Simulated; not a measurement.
# InCdC2O6, a composed functional: a self-consistent calculation at fixed positions

Program: an electronic-structure code (development build), plane waves with its own PAW datasets. The cell is a crystal's, with a point defect. It was generated, and needn't be a real material.

## Input

Lengths are in Å, energies in eV and positions fractional. Keys for the starting density, mixing and convergence are left out.

```yaml
crystal:
  lattice:
    - [2.379093, 4.276046, 0.166818]
    - [-2.583186, 4.393879, 0.138126]
    - [0.09971, -2.695582, 5.480945]
  atoms:
    - { symbol: In, position: [0.00035, 0.997581, 0.993817] }
    - { symbol: Cd, position: [0.500156, 0.490961, 0.497519] }
    - { symbol: C, position: [0.25329, 0.249954, 0.742102] }
    - { symbol: C, position: [0.756838, 0.747471, 0.256724] }
    - { symbol: O, position: [0.510671, 0.992887, 0.752298] }
    - { symbol: O, position: [0.248075, 0.512053, 0.753595] }
    - { symbol: O, position: [0.990763, 0.256005, 0.74688] }
    - { symbol: O, position: [0.49609, 0.016774, 0.252236] }
    - { symbol: O, position: [0.749621, 0.495157, 0.256739] }
    - { symbol: O, position: [0.013662, 0.749781, 0.250268] }
kpoints:
  mp_grid: { grid: [4, 4, 3], shift: [0.5, 0.0, 0.5] }
magnetization:
  spin_polarized: false
scf:
  occupations: { method: fermi_dirac }
  lower_state_search: "off"
hamiltonian:
  pseudopotentials: { kind: paw }
  xc: { exchange: b88, correlation: pbe }
basis:
  ecutwfc: 420
```

## Result

- Free energy: -17803.0648 eV per cell, -1780.3065 eV per atom (its zero depends on the PAW datasets)
- Energy extrapolated to zero smearing: -17803.0353 eV per cell
- Valence electrons: 77
- k-points at the start of the run: 24
- Spin: not polarised

Electrons near each atom are the smooth valence density's integral over a sphere (radii in Å: In 1.40, Cd 1.40, C 1.06, O 0.95). The spheres may overlap, only waves up to 11 Å⁻¹ are summed, and the values aren't ionic charges.

| Atom | Electrons |
|---|---|
| In 1 | 11.32 |
| Cd 2 | 18.62 |
| C 3 | 5.96 |
| C 4 | 5.80 |
| O 5 | 5.94 |
| O 6 | 5.94 |
| O 7 | 5.97 |
| O 8 | 5.89 |
| O 9 | 5.92 |
| O 10 | 5.96 |

Long-wave Fourier components of the smooth valence density, as its integral over the cell times exp(-iG·r), in electrons:

| h k l | d, Å | Re | Im |
|---|---|---|---|
| 0 0 1 | 5.572 | -7.26 | 0.13 |
| 0 1 0 | 4.273 | -6.73 | -0.86 |
| 1 0 0 | 4.132 | -6.40 | 0.06 |
| 1 1 -1 | 4.116 | -6.54 | -0.28 |
| 1 1 0 | 3.955 | 10.3 | 1.59 |
| 0 1 -1 | 3.852 | 10.6 | 0.67 |
| 1 0 -1 | 3.695 | 10.1 | -0.85 |
| 0 1 1 | 3.064 | 33.3 | 1.39 |
| 1 0 1 | 3.038 | 33.0 | 0.15 |
| 1 1 -2 | 2.904 | 32.1 | -0.48 |
| 0 0 2 | 2.786 | -9.39 | 1.55 |
| 1 1 1 | 2.740 | -5.19 | -0.36 |
| 0 1 -2 | 2.631 | -4.88 | -0.39 |
| 1 0 -2 | 2.562 | -5.09 | 0.19 |

This state isn't known to be the ground state.
